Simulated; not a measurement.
# YBaFe2O5, PBE: a self-consistent calculation at fixed positions

Program: an electronic-structure code (development build), plane waves with its own PAW datasets. The cell is a slab in vacuum. It was generated, and needn't be a real material.

## Input

Lengths are in Å, energies in eV and positions fractional. Keys for the starting density, mixing and convergence are left out.

```yaml
crystal:
  lattice:
    - [8.64269, 0.0, 0.0]
    - [-1.905902, -5.278277, 0.0]
    - [0.0, 0.0, 19.31537363]
  atoms:
    - { symbol: "Y", position: [0.435774, 0.255048, 0.51356885], spin: 1.27 }
    - { symbol: Ba, position: [0.986777, 0.052561, 0.44052226], spin: 1.27 }
    - { symbol: Fe, position: [0.217837, 0.664219, 0.47699755], spin: 1.27 }
    - { symbol: Fe, position: [0.64508, 0.841932, 0.53187189], spin: 1.27 }
    - { symbol: O, position: [0.980102, 0.525555, 0.44006397], spin: 1.27 }
    - { symbol: O, position: [0.209825, 0.917551, 0.55057976], spin: 1.27 }
    - { symbol: O, position: [0.643412, 0.612958, 0.4697983], spin: 1.27 }
    - { symbol: O, position: [0.217572, 0.377121, 0.55993603], spin: 1.27 }
    - { symbol: O, position: [0.649043, 0.104765, 0.46822828], spin: 1.27 }
kpoints:
  mp_grid: { grid: [3, 4, 1], shift: [0.0, 0.0, 0.0] }
magnetization:
  spin_polarized: true
scf:
  occupations: { method: methfessel_paxton, width: 0.0206 }
  lower_state_search: "off"
hamiltonian:
  pseudopotentials: { kind: paw }
  xc: pbe
efield:
  axis: 3
  dipole_correction: true
basis:
  ecutwfc: 420
```

## Result

- Free energy: -21591.8712 eV per cell, -2399.0968 eV per atom (its zero depends on the PAW datasets)
- Valence electrons: 83
- Spin: collinear
- Total spin moment of the cell: about 8.9 μB

Electrons near each atom are the smooth valence density's integral over a sphere (radii in Å: Y 1.40, Ba 1.40, Fe 1.40, O 0.95). The spheres may overlap, only waves up to 11 Å⁻¹ are summed, and the values aren't ionic charges. The spin moments are the program's own, from other spheres that don't overlap.

| Atom | Electrons | Spin moment, μB |
|---|---|---|
| Y 1 | 8.76 | 0.01 |
| Ba 2 | 7.30 | 0.00 |
| Fe 3 | 15.12 | 3.25 |
| Fe 4 | 15.84 | 2.71 |
| O 5 | 5.44 | 0.27 |
| O 6 | 5.46 | 0.37 |
| O 7 | 5.58 | 0.23 |
| O 8 | 5.39 | 0.44 |
| O 9 | 5.50 | 0.26 |

Long-wave Fourier components of the smooth valence density, as the integral over the cell of the density times exp(-iG·r), in electrons:

| h k l | d, Å | Re | Im |
|---|---|---|---|
| 0 0 1 | 19.315 | -79.4 | -2.10 |
| 0 0 2 | 9.658 | 69.4 | 3.61 |
| 1 0 0 | 8.129 | -5.11 | -7.32 |
| 1 0 1 | 7.492 | 8.30 | 1.28 |
| 1 0 -1 | 7.492 | 3.56 | 12.4 |
| 0 0 3 | 6.439 | -55.1 | -4.19 |
| 1 0 2 | 6.219 | -12.1 | 4.48 |
| 1 0 -2 | 6.219 | -4.01 | -15.5 |
| 1 -1 0 | 5.330 | -3.17 | 11.4 |
| 0 1 0 | 5.278 | 1.62 | 13.6 |
| 1 -1 1 | 5.138 | 2.36 | -7.18 |
| 1 -1 -1 | 5.138 | 4.28 | -14.6 |
| 0 1 1 | 5.092 | -1.25 | -11.1 |
| 0 1 -1 | 5.092 | -1.75 | -15.8 |

This state isn't known to be the ground state.
